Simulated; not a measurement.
# Br, PBE: a self-consistent calculation at fixed positions

Program: an electronic-structure code (development build), plane waves with its own PAW datasets. The system is an isolated atom, molecule or cluster in a periodic box.

## Input

Lengths are in Å, energies in eV and positions fractional. Keys for the starting density, mixing and convergence are left out.

```yaml
crystal:
  lattice:
    - [7.902658, 0.0, 0.0]
    - [0.0, 5.76867, 0.0]
    - [0.0, 0.0, 7.679159]
  atoms:
    - { symbol: Br, position: [0.157264, 0.687883, 0.371295] }
kpoints:
  mp_grid: { grid: [1, 1, 1], shift: [0.0, 0.0, 0.0] }
magnetization:
  spin_polarized: false
scf:
  occupations: { method: fermi_dirac }
  lower_state_search: "off"
hamiltonian:
  pseudopotentials: { kind: paw }
  xc: pbe
basis:
  ecutwfc: 420
```

## Result

- Free energy: -2781.7717 eV per cell, -2781.7717 eV per atom (its zero depends on the PAW datasets)
- Energy extrapolated to zero smearing: -2781.6367 eV per cell
- Valence electrons: 7
- k-points at the start of the run: 1
- Spin: not polarised

Electrons near each atom are the smooth valence density's integral over a sphere (radii in Å: Br 1.40). The spheres may overlap, only waves up to 11 Å⁻¹ are summed, and the values aren't ionic charges.

| Atom | Electrons |
|---|---|
| Br 1 | 5.71 |

Long-wave Fourier components of the smooth valence density, as its integral over the cell times exp(-iG·r), in electrons:

| h k l | d, Å | Re | Im |
|---|---|---|---|
| 1 0 0 | 7.903 | 3.36 | -5.10 |
| 0 0 1 | 7.679 | -4.18 | -4.38 |
| 0 1 0 | 5.769 | -2.07 | 5.04 |
| 1 0 1 | 5.507 | -5.21 | 0.94 |
| 1 0 -1 | 5.507 | 1.19 | 5.16 |
| 1 1 0 | 4.659 | 2.68 | 3.94 |
| 1 -1 0 | 4.659 | -4.68 | -0.91 |
| 0 1 1 | 4.612 | 4.40 | -1.72 |
| 0 1 -1 | 4.612 | -1.92 | -4.32 |
| 1 1 1 | 3.983 | 0.87 | -4.05 |
| 1 1 -1 | 3.983 | -4.08 | -0.68 |
| 1 -1 1 | 3.983 | 2.23 | 3.49 |
| 1 -1 -1 | 3.983 | 3.38 | -2.39 |
| 2 0 0 | 3.951 | -1.61 | -3.75 |

This state isn't known to be the ground state.
